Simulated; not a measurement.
# O6NbLaBa2, r2SCAN0: a self-consistent calculation at fixed positions

Program: an electronic-structure code (development build), plane waves with its own PAW datasets. The cell is strained, with displaced atoms. It was generated, and needn't be a real material.

## Input

Lengths are in Å, energies in eV and positions fractional. Keys for the starting density, mixing and convergence are left out.

```yaml
crystal:
  lattice:
    - [3.108851, 2.950106, 4.258707]
    - [3.109446, -2.975255, 4.276092]
    - [3.166047, 2.974656, -4.278821]
  atoms:
    - { symbol: O, position: [0.321563, 0.542231, 0.291934] }
    - { symbol: O, position: [0.683098, 0.457859, 0.700092] }
    - { symbol: Nb, position: [0.515569, 0.495164, 0.995842] }
    - { symbol: La, position: [0.993161, 0.504172, 0.501323] }
    - { symbol: Ba, position: [0.75361, 0.987814, 0.245627] }
    - { symbol: Ba, position: [0.288229, 0.968091, 0.741236] }
    - { symbol: O, position: [0.257652, 0.974527, 0.197893] }
    - { symbol: O, position: [0.231109, 0.568275, 0.816279] }
    - { symbol: O, position: [0.727911, 0.090326, 0.78451] }
    - { symbol: O, position: [0.780181, 0.495572, 0.229207] }
kpoints:
  mp_grid: { grid: [2, 3, 2], shift: [0, 0, 0] }
magnetization:
  spin_polarized: false
scf:
  occupations: { method: fermi_dirac }
hamiltonian:
  pseudopotentials: { kind: paw }
  xc: r2scan0
basis:
  ecutwfc: 500
```

## Result

The hybrid ran on the mesh above. Its free energy and density were then corrected to a 4×4×4 mesh, by adding the change that an r2SCAN run showed between the two meshes.

- Free energy: -26180.6688 eV per cell, -2618.0669 eV per atom (its zero depends on the PAW datasets)
- Valence electrons: 80
- k-points at the start of the run: 8
- Spin: not polarised

Electrons near each atom are the smooth valence density's integral over a sphere (radii in Å: O 0.95, Nb 1.40, La 1.40, Ba 1.40). The spheres may overlap, only waves up to 11 Å⁻¹ are summed, and the values aren't ionic charges.

| Atom | Electrons |
|---|---|
| O 1 | 5.77 |
| O 2 | 5.83 |
| Nb 3 | 12.38 |
| La 4 | 8.41 |
| Ba 5 | 7.33 |
| Ba 6 | 7.35 |
| O 7 | 5.76 |
| O 8 | 5.76 |
| O 9 | 5.90 |
| O 10 | 5.79 |

Long-wave Fourier components of the smooth valence density, as the integral over the cell of the density times exp(-iG·r), in electrons:

| h k l | d, Å | Re | Im |
|---|---|---|---|
| 0 0 1 | 5.074 | 5.03 | -0.13 |
| 1 1 0 | 5.039 | 12.8 | -1.61 |
| 0 1 -1 | 4.881 | -2.97 | 0.26 |
| 1 0 0 | 4.855 | -7.71 | 1.23 |
| 0 1 0 | 4.309 | -15.1 | 1.53 |
| 1 0 1 | 4.308 | -12.2 | -3.69 |
| 1 1 -1 | 4.269 | 15.2 | -3.15 |
| 1 1 1 | 3.138 | 7.42 | 4.34 |
| 0 1 -2 | 3.046 | -8.87 | 2.93 |
| 1 0 -1 | 3.034 | -8.06 | 0.39 |
| 1 2 -1 | 3.031 | -11.4 | -1.44 |
| 2 1 0 | 3.018 | -13.6 | 0.16 |
| 1 -1 1 | 2.963 | 7.38 | -4.73 |
| 1 0 2 | 2.644 | 4.55 | -1.04 |

This state isn't known to be the ground state.
